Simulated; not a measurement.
# Ta2F6Ag2, PBE with spin-orbit coupling: a self-consistent calculation at fixed positions

Program: an electronic-structure code (development build), plane waves with its own PAW datasets. The cell is a known structure type with other elements put in, then strained and with its atoms displaced. It was generated, and needn't be a real material.

## Input

Lengths are in Å, energies in eV and positions fractional. Keys for the starting density, mixing and convergence are left out.

```yaml
crystal:
  lattice:
    - [6.294545, -0.128051, 0.047845]
    - [-3.258168, 5.109298, -0.107804]
    - [0.1135, -3.443617, 4.887708]
  atoms:
    - { symbol: Ta, position: [0.999393, 0.993293, 0.995938] }
    - { symbol: Ta, position: [0.502709, 0.006275, 0.504603] }
    - { symbol: F, position: [0.812291, 0.508909, 0.754361] }
    - { symbol: F, position: [0.225071, 0.036194, 0.745177] }
    - { symbol: F, position: [0.690624, 0.934224, 0.758629] }
    - { symbol: F, position: [0.736035, 0.932255, 0.242502] }
    - { symbol: F, position: [0.200798, 0.50632, 0.24319] }
    - { symbol: F, position: [0.327945, 0.065392, 0.257626] }
    - { symbol: Ag, position: [0.256375, 0.501197, 0.743494] }
    - { symbol: Ag, position: [0.749891, 0.511423, 0.249027] }
kpoints:
  mp_grid: { grid: [4, 5, 4], shift: [0.0, 0.0, 0.0] }
magnetization:
  noncollinear: true
  spin_orbit: true
scf:
  occupations: { method: gaussian, width: 0.0695 }
hamiltonian:
  pseudopotentials: { kind: paw_fr }
  xc: pbe
basis:
  ecutwfc: 420
```

## Result

- Free energy: -39942.1558 eV per cell, -3994.2156 eV per atom (its zero depends on the PAW datasets)
- Energy extrapolated to zero smearing: -39942.1416 eV per cell
- Valence electrons: 106
- k-points at the start of the run: 42
- Spin: spinor wavefunctions, with every site's spin moment under 0.01 μB

Electrons near each atom are the smooth valence density's integral over a sphere (radii in Å: Ta 1.40, F 0.96, Ag 1.40). The spheres may overlap, only waves up to 11 Å⁻¹ are summed, and the values aren't ionic charges.

| Atom | Electrons |
|---|---|
| Ta 1 | 11.11 |
| Ta 2 | 11.05 |
| F 3 | 6.76 |
| F 4 | 6.71 |
| F 5 | 6.67 |
| F 6 | 6.70 |
| F 7 | 6.73 |
| F 8 | 6.68 |
| Ag 9 | 17.86 |
| Ag 10 | 17.86 |

Long-wave Fourier components of the smooth valence density, as its integral over the cell times exp(-iG·r), in electrons:

| h k l | d, Å | Re | Im |
|---|---|---|---|
| 1 -1 0 | 5.042 | 1.69 | -0.45 |
| 1 0 0 | 4.919 | -1.17 | 0.39 |
| 0 0 1 | 4.829 | 0.02 | 0.49 |
| 0 1 -1 | 4.809 | 0.32 | 0.33 |
| 1 -1 1 | 4.415 | -2.36 | 0.70 |
| 1 0 -1 | 4.254 | -2.49 | -0.41 |
| 0 1 0 | 4.075 | -2.51 | 2.93 |
| 2 -1 0 | 3.145 | 28.3 | -0.78 |
| 1 -2 1 | 3.017 | 26.7 | 2.13 |
| 0 1 -2 | 2.988 | 28.6 | -4.13 |
| 1 -1 -1 | 2.973 | 28.4 | -0.13 |
| 1 0 1 | 2.973 | 28.8 | 3.17 |
| 1 1 -1 | 2.913 | 24.2 | -3.03 |
| 2 -2 1 | 2.688 | -1.76 | -0.15 |

A later search on this cell and these settings reached a state 59 meV per atom lower, so the state above isn't the ground state.
